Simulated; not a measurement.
# Ba2O6NaOs, RPBE: a self-consistent calculation at fixed positions

Program: an electronic-structure code (development build), plane waves with its own PAW datasets. The cell matches entry 1535159 of the Crystallography Open Database, at 1.040 times its volume per atom.

## Input

Lengths are in Å, energies in eV and positions fractional. Keys for the starting density, mixing and convergence are left out.

```yaml
crystal:
  lattice:
    - [0.0, 4.19831174, 4.19831174]
    - [4.19831174, 0.0, 4.19831174]
    - [4.19831174, 4.19831174, 0.0]
  atoms:
    - { symbol: Ba, position: [0.25, 0.25, 0.25] }
    - { symbol: Ba, position: [0.75, 0.75, 0.75] }
    - { symbol: O, position: [0.7744, 0.2256, 0.2256] }
    - { symbol: O, position: [0.2256, 0.7744, 0.2256] }
    - { symbol: O, position: [0.2256, 0.7744, 0.7744] }
    - { symbol: O, position: [0.7744, 0.2256, 0.7744] }
    - { symbol: O, position: [0.2256, 0.2256, 0.7744] }
    - { symbol: O, position: [0.7744, 0.7744, 0.2256] }
    - { symbol: Na, position: [0.5, 0.5, 0.5] }
    - { symbol: Os, position: [0.0, 0.0, 0.0] }
kpoints:
  mp_grid: { grid: [4, 4, 4], shift: [0.0, 0.0, 0.0] }
magnetization:
  spin_polarized: false
scf:
  occupations: { method: fermi_dirac }
  lower_state_search: "off"
hamiltonian:
  pseudopotentials: { kind: paw }
  xc: rpbe
basis:
  ecutwfc: 420
```

## Result

- Free energy: -28225.3922 eV per cell, -2822.5392 eV per atom (its zero depends on the PAW datasets)
- Energy extrapolated to zero smearing: -28225.3083 eV per cell
- Valence electrons: 81
- k-points at the start of the run: 8
- Spin: not polarised

Electrons near each atom are the smooth valence density's integral over a sphere (radii in Å: Ba 1.40, O 0.95, Na 1.40, Os 1.40). The spheres may overlap, only waves up to 11 Å⁻¹ are summed, and the values aren't ionic charges.

| Atom | Electrons |
|---|---|
| Ba 1 | 7.34 |
| Ba 2 | 7.34 |
| O 3 | 5.70 |
| O 4 | 5.70 |
| O 5 | 5.70 |
| O 6 | 5.70 |
| O 7 | 5.70 |
| O 8 | 5.70 |
| Na 9 | 8.55 |
| Os 10 | 16.05 |

Long-wave Fourier components of the smooth valence density, as its integral over the cell times exp(-iG·r), in electrons:

| h k l | d, Å | Re | Im |
|---|---|---|---|
| 0 0 1 | 4.848 | 9.48 | 0.00 |
| 0 1 0 | 4.848 | 9.48 | 0.00 |
| 1 0 0 | 4.848 | 9.48 | 0.00 |
| 1 1 1 | 4.848 | 9.48 | 0.00 |
| 0 1 1 | 4.198 | 18.9 | 0.00 |
| 1 0 1 | 4.198 | 18.9 | 0.00 |
| 1 1 0 | 4.198 | 18.9 | 0.00 |
| 1 2 1 | 2.969 | 13.9 | 0.00 |
| 2 1 1 | 2.969 | 13.9 | 0.00 |
| 0 1 -1 | 2.969 | 13.9 | 0.00 |
| 1 0 -1 | 2.969 | 13.9 | 0.00 |
| 1 1 2 | 2.969 | 13.9 | 0.00 |
| 1 -1 0 | 2.969 | 13.9 | 0.00 |
| 0 1 2 | 2.532 | -0.04 | 0.00 |

This state isn't known to be the ground state.
